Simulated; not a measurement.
# Sr2RhAg4, a composed functional: a self-consistent calculation at fixed positions

Program: an electronic-structure code (development build), plane waves with its own PAW datasets. The cell is a known structure type with other elements put in, at an estimated volume. It was generated, and needn't be a real material.

## Input

Lengths are in Å, energies in eV and positions fractional. Keys for the starting density, mixing and convergence are left out.

```yaml
crystal:
  lattice:
    - [0.0, 4.463608, 0.0]
    - [4.463608, 0.0, 0.0]
    - [2.231804, 2.231804, -7.32327]
  atoms:
    - { symbol: Sr, position: [0.3538, 0.3538, 0.2924] }
    - { symbol: Sr, position: [0.6462, 0.6462, 0.7076] }
    - { symbol: Rh, position: [0.0, 0.0, 0.0] }
    - { symbol: Ag, position: [0.5, 0.0, 0.0] }
    - { symbol: Ag, position: [0.0, 0.5, 0.0] }
    - { symbol: Ag, position: [0.163, 0.163, 0.674] }
    - { symbol: Ag, position: [0.837, 0.837, 0.326] }
kpoints:
  mp_grid: { grid: [3, 3, 2], shift: [0, 0, 0] }
magnetization:
  spin_polarized: false
scf:
  occupations: { method: fermi_dirac }
hamiltonian:
  pseudopotentials: { kind: paw }
  xc: { preset: r2scan0, exx: 0.268 }
basis:
  ecutwfc: 500
```

## Result

The hybrid ran on the mesh above. Its free energy and density were then corrected to a 4×4×3 mesh, by adding the change that an r2SCAN run showed between the two meshes.

- Free energy: -43931.1375 eV per cell, -6275.8768 eV per atom (its zero depends on the PAW datasets)
- Valence electrons: 113
- k-points at the start of the run: 8
- Spin: not polarised

Electrons near each atom are the smooth valence density's integral over a sphere (radii in Å: Sr 1.40, Rh 1.40, Ag 1.40). The spheres may overlap, only waves up to 11 Å⁻¹ are summed, and the values aren't ionic charges.

| Atom | Electrons |
|---|---|
| Sr 1 | 8.09 |
| Sr 2 | 8.09 |
| Rh 3 | 17.50 |
| Ag 4 | 18.78 |
| Ag 5 | 18.78 |
| Ag 6 | 18.32 |
| Ag 7 | 18.32 |

Long-wave Fourier components of the smooth valence density, as its integral over the cell times exp(-iG·r), in electrons:

| h k l | d, Å | Re | Im |
|---|---|---|---|
| 0 0 1 | 7.323 | 30.3 | 0.00 |
| 0 1 0 | 4.270 | 21.7 | 0.00 |
| 0 1 1 | 4.270 | 21.7 | 0.00 |
| 1 0 0 | 4.270 | 21.7 | 0.00 |
| 1 0 1 | 4.270 | 21.7 | 0.00 |
| 0 0 2 | 3.662 | 15.0 | 0.00 |
| 0 1 2 | 3.294 | -5.89 | 0.00 |
| 0 1 -1 | 3.294 | -5.89 | 0.00 |
| 1 0 2 | 3.294 | -5.89 | 0.00 |
| 1 0 -1 | 3.294 | -5.89 | 0.00 |
| 1 1 1 | 3.156 | 21.0 | 0.00 |
| 1 -1 0 | 3.156 | 21.0 | 0.00 |
| 1 1 0 | 2.898 | -27.9 | 0.00 |
| 1 1 2 | 2.898 | -27.9 | 0.00 |

This state isn't known to be the ground state.
